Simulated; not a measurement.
# Pb2CoTeO6, a composed functional: a self-consistent calculation at fixed positions

Program: an electronic-structure code (development build), plane waves with its own PAW datasets. The cell is strained, with displaced atoms. It was generated, and needn't be a real material.

## Input

Lengths are in Å, energies in eV and positions fractional. Keys for the starting density, mixing and convergence are left out.

```yaml
crystal:
  lattice:
    - [-2.812043, 2.824098, 4.047027]
    - [2.975305, -2.789355, 4.137931]
    - [2.800101, 2.777413, -4.022452]
  atoms:
    - { symbol: Pb, position: [0.218687, 0.77406, 0.449972] }
    - { symbol: Pb, position: [0.776424, 0.241706, 0.456082] }
    - { symbol: Co, position: [0.027682, 0.998889, 0.022669] }
    - { symbol: Te, position: [0.522206, 0.51262, 0.0435] }
    - { symbol: O, position: [0.254692, 0.247977, 0.514582] }
    - { symbol: O, position: [0.270653, 0.748698, 0.998767] }
    - { symbol: O, position: [0.691943, 0.707254, 0.474333] }
    - { symbol: O, position: [0.755508, 0.26691, 0.992395] }
    - { symbol: O, position: [0.260619, 0.233083, 0.020185] }
    - { symbol: O, position: [0.715138, 0.779795, 0.98497] }
kpoints:
  mp_grid: { grid: [2, 2, 3], shift: [0, 0, 0] }
magnetization:
  spin_polarized: false
scf:
  occupations: { method: fermi_dirac, width: 0.0153 }
hamiltonian:
  pseudopotentials: { kind: paw }
  xc:
    exchange: pbe
    correlation: pbe
    exx: { coeff: 0.223, omega: 0.193 }
basis:
  ecutwfc: 420
```

## Result

The hybrid ran on the mesh above. Its free energy and density were then corrected to a 4×4×5 mesh, by adding the change that a PBE run showed between the two meshes.

- Free energy: -39322.8122 eV per cell, -3932.2812 eV per atom (its zero depends on the PAW datasets)
- Valence electrons: 97
- k-points at the start of the run: 8
- Spin: not polarised

Electrons near each atom are the smooth valence density's integral over a sphere (radii in Å: Pb 1.40, Co 1.39, Te 1.40, O 0.95). The spheres may overlap, only waves up to 11 Å⁻¹ are summed, and the values aren't ionic charges.

| Atom | Electrons |
|---|---|
| Pb 1 | 11.75 |
| Pb 2 | 11.78 |
| Co 3 | 16.77 |
| Te 4 | 15.02 |
| O 5 | 5.66 |
| O 6 | 5.72 |
| O 7 | 5.86 |
| O 8 | 5.69 |
| O 9 | 5.67 |
| O 10 | 5.63 |

Long-wave Fourier components of the smooth valence density, as its integral over the cell times exp(-iG·r), in electrons:

| h k l | d, Å | Re | Im |
|---|---|---|---|
| 0 1 0 | 4.807 | 4.17 | 0.65 |
| 1 0 0 | 4.641 | 1.97 | -1.29 |
| 1 0 -1 | 4.630 | -0.44 | -1.03 |
| 0 1 -1 | 4.603 | 2.22 | 0.77 |
| 1 1 -1 | 4.090 | 17.0 | 6.96 |
| 1 -1 0 | 4.029 | 16.7 | -2.61 |
| 0 0 1 | 4.011 | 16.9 | -10.7 |
| 1 1 0 | 2.914 | 27.1 | -8.51 |
| 0 2 -1 | 2.902 | 25.5 | 1.36 |
| 1 -1 -1 | 2.886 | 25.3 | 0.04 |
| 2 0 -1 | 2.840 | 24.4 | -3.22 |
| 1 1 -2 | 2.816 | 23.1 | -8.06 |
| 1 -1 1 | 2.801 | 22.8 | -1.74 |
| 1 2 -1 | 2.504 | -1.99 | -0.64 |

This state isn't known to be the ground state.
